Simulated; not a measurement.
# Bi2La2Ti2O8, PBE: a self-consistent calculation at fixed positions

Program: an electronic-structure code (development build), plane waves with its own PAW datasets. The cell is a known structure type with other elements put in, then strained and with its atoms displaced. It was generated, and needn't be a real material.

## Input

Lengths are in Å, energies in eV and positions fractional. Keys for the starting density, mixing and convergence are left out.

```yaml
crystal:
  lattice:
    - [3.980549, 0.006756, -0.009061]
    - [0.006756, 3.896501, 0.005474]
    - [-0.029026, 0.017536, 12.33476]
  atoms:
    - { symbol: Bi, position: [0.034076, 0.024461, 0.019189] }
    - { symbol: Bi, position: [0.443723, 0.482601, 0.99165] }
    - { symbol: La, position: [0.024267, 0.481703, 0.385507] }
    - { symbol: La, position: [0.529759, 0.019899, 0.623519] }
    - { symbol: Ti, position: [0.986584, 0.515911, 0.790626] }
    - { symbol: Ti, position: [0.483161, 0.034689, 0.190346] }
    - { symbol: O, position: [0.031095, 0.959266, 0.752524] }
    - { symbol: O, position: [0.508108, 0.469192, 0.769325] }
    - { symbol: O, position: [0.536622, 0.491442, 0.242226] }
    - { symbol: O, position: [0.038869, 0.95893, 0.241444] }
    - { symbol: O, position: [0.004297, 0.489377, 0.582313] }
    - { symbol: O, position: [0.452496, 0.065114, 0.411304] }
    - { symbol: O, position: [0.020392, 0.498578, 0.934859] }
    - { symbol: O, position: [0.494305, 0.95825, 0.053436] }
kpoints:
  mp_grid: { grid: [5, 5, 2], shift: [0.0, 0.5, 0.0] }
magnetization:
  spin_polarized: false
scf:
  occupations: { method: fermi_dirac }
  lower_state_search: "off"
hamiltonian:
  pseudopotentials: { kind: paw }
  xc: pbe
basis:
  ecutwfc: 420
```

## Result

- Free energy: -46830.4923 eV per cell, -3345.0352 eV per atom (its zero depends on the PAW datasets)
- Energy extrapolated to zero smearing: -46830.4108 eV per cell
- Valence electrons: 124
- k-points at the start of the run: 26
- Spin: not polarised

Electrons near each atom are the smooth valence density's integral over a sphere (radii in Å: Bi 1.40, La 1.40, Ti 1.40, O 0.95). The spheres may overlap, only waves up to 11 Å⁻¹ are summed, and the values aren't ionic charges.

| Atom | Electrons |
|---|---|
| Bi 1 | 13.80 |
| Bi 2 | 13.96 |
| La 3 | 8.17 |
| La 4 | 8.12 |
| Ti 5 | 12.19 |
| Ti 6 | 12.18 |
| O 7 | 5.74 |
| O 8 | 5.70 |
| O 9 | 5.66 |
| O 10 | 5.66 |
| O 11 | 5.58 |
| O 12 | 5.57 |
| O 13 | 6.12 |
| O 14 | 6.22 |

Long-wave Fourier components of the smooth valence density, as its integral over the cell times exp(-iG·r), in electrons:

| h k l | d, Å | Re | Im |
|---|---|---|---|
| 0 0 1 | 12.335 | 22.8 | 0.00 |
| 0 0 2 | 6.167 | 0.40 | -2.51 |
| 0 0 3 | 4.112 | 14.4 | -4.55 |
| 1 0 0 | 3.981 | 0.62 | -8.98 |
| 0 1 0 | 3.897 | -1.16 | -4.94 |
| 1 0 -1 | 3.793 | 1.03 | -20.5 |
| 1 0 1 | 3.783 | -4.61 | 10.5 |
| 0 1 1 | 3.719 | -1.53 | -17.1 |
| 0 1 -1 | 3.712 | 3.26 | 19.3 |
| 1 0 -2 | 3.352 | -2.53 | -17.9 |
| 1 0 2 | 3.337 | 1.49 | 7.10 |
| 0 1 2 | 3.298 | 1.02 | -23.4 |
| 0 1 -2 | 3.290 | -0.29 | 16.9 |
| 0 0 4 | 3.084 | 24.5 | -0.91 |

This state isn't known to be the ground state.
